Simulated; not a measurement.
# S4GeHgCu2, r2SCAN +U: a self-consistent calculation at fixed positions

Program: an electronic-structure code (development build), plane waves with its own PAW datasets. The cell is a slab in vacuum. It was generated, and needn't be a real material.

## Input

Lengths are in Å, energies in eV and positions fractional. Keys for the starting density, mixing and convergence are left out.

```yaml
crystal:
  lattice:
    - [10.121077, 0.0, 0.0]
    - [1.514424, -5.267848, 0.0]
    - [0.0, 0.0, 19.67597242]
  atoms:
    - { symbol: S, position: [0.152463, 0.182705, 0.55178468] }
    - { symbol: S, position: [0.522454, 0.000677, 0.507888] }
    - { symbol: S, position: [0.896339, 0.779107, 0.47458143] }
    - { symbol: S, position: [0.300606, 0.579384, 0.43199898] }
    - { symbol: Ge, position: [0.327297, 0.330941, 0.52924267] }
    - { symbol: Hg, position: [0.084941, 0.957858, 0.45414218] }
    - { symbol: Cu, position: [0.710551, 0.119518, 0.49054928] }
    - { symbol: Cu, position: [0.947752, 0.518538, 0.56800102] }
kpoints:
  mp_grid: { grid: [2, 4, 1], shift: [0.0, 0.5, 0.0] }
magnetization:
  spin_polarized: true
scf:
  occupations: { method: fermi_dirac, width: 0.0174 }
hamiltonian:
  pseudopotentials: { kind: paw }
  xc: r2scan
  hubbard:
    projectors: all-electron-ortho-atomic
    sites: [{ species: Cu, l: d, u_eff: 3.94 }]
efield:
  axis: 3
  dipole_correction: true
  amplitude: 0.285
basis:
  ecutwfc: 500
```

## Result

- Free energy: -35012.8635 eV per cell, -4376.6079 eV per atom (its zero depends on the PAW datasets)
- Energy extrapolated to zero smearing: -35012.8635 eV per cell
- Valence electrons: 96
- k-points at the start of the run: 4
- Spin: collinear, with every site's spin moment under 0.01 μB

Electrons near each atom are the smooth valence density's integral over a sphere (radii in Å: S 1.32, Ge 1.40, Hg 1.40, Cu 1.40). The spheres may overlap, only waves up to 11 Å⁻¹ are summed, and the values aren't ionic charges.

| Atom | Electrons |
|---|---|
| S 1 | 5.38 |
| S 2 | 5.21 |
| S 3 | 5.32 |
| S 4 | 5.15 |
| Ge 5 | 12.93 |
| Hg 6 | 18.58 |
| Cu 7 | 18.42 |
| Cu 8 | 18.24 |

Long-wave Fourier components of the smooth valence density, as its integral over the cell times exp(-iG·r), in electrons:

| h k l | d, Å | Re | Im |
|---|---|---|---|
| 0 0 1 | 19.676 | -91.1 | 2.26 |
| 0 0 2 | 9.838 | 77.7 | -3.91 |
| 1 0 0 | 9.727 | 23.2 | -3.32 |
| 1 0 1 | 8.720 | -23.1 | 4.92 |
| 1 0 -1 | 8.720 | -18.7 | -0.06 |
| 1 0 2 | 6.917 | 17.8 | -3.97 |
| 1 0 -2 | 6.917 | 10.9 | 3.87 |
| 0 0 3 | 6.559 | -58.8 | 4.48 |
| 1 0 3 | 5.438 | -8.41 | 0.45 |
| 1 0 -3 | 5.438 | -1.84 | -6.74 |
| 1 1 0 | 5.284 | -4.65 | 21.2 |
| 0 1 0 | 5.268 | 9.37 | -13.1 |
| 1 1 1 | 5.103 | 6.34 | -36.2 |
| 1 1 -1 | 5.103 | 1.25 | -6.10 |

This state isn't known to be the ground state.
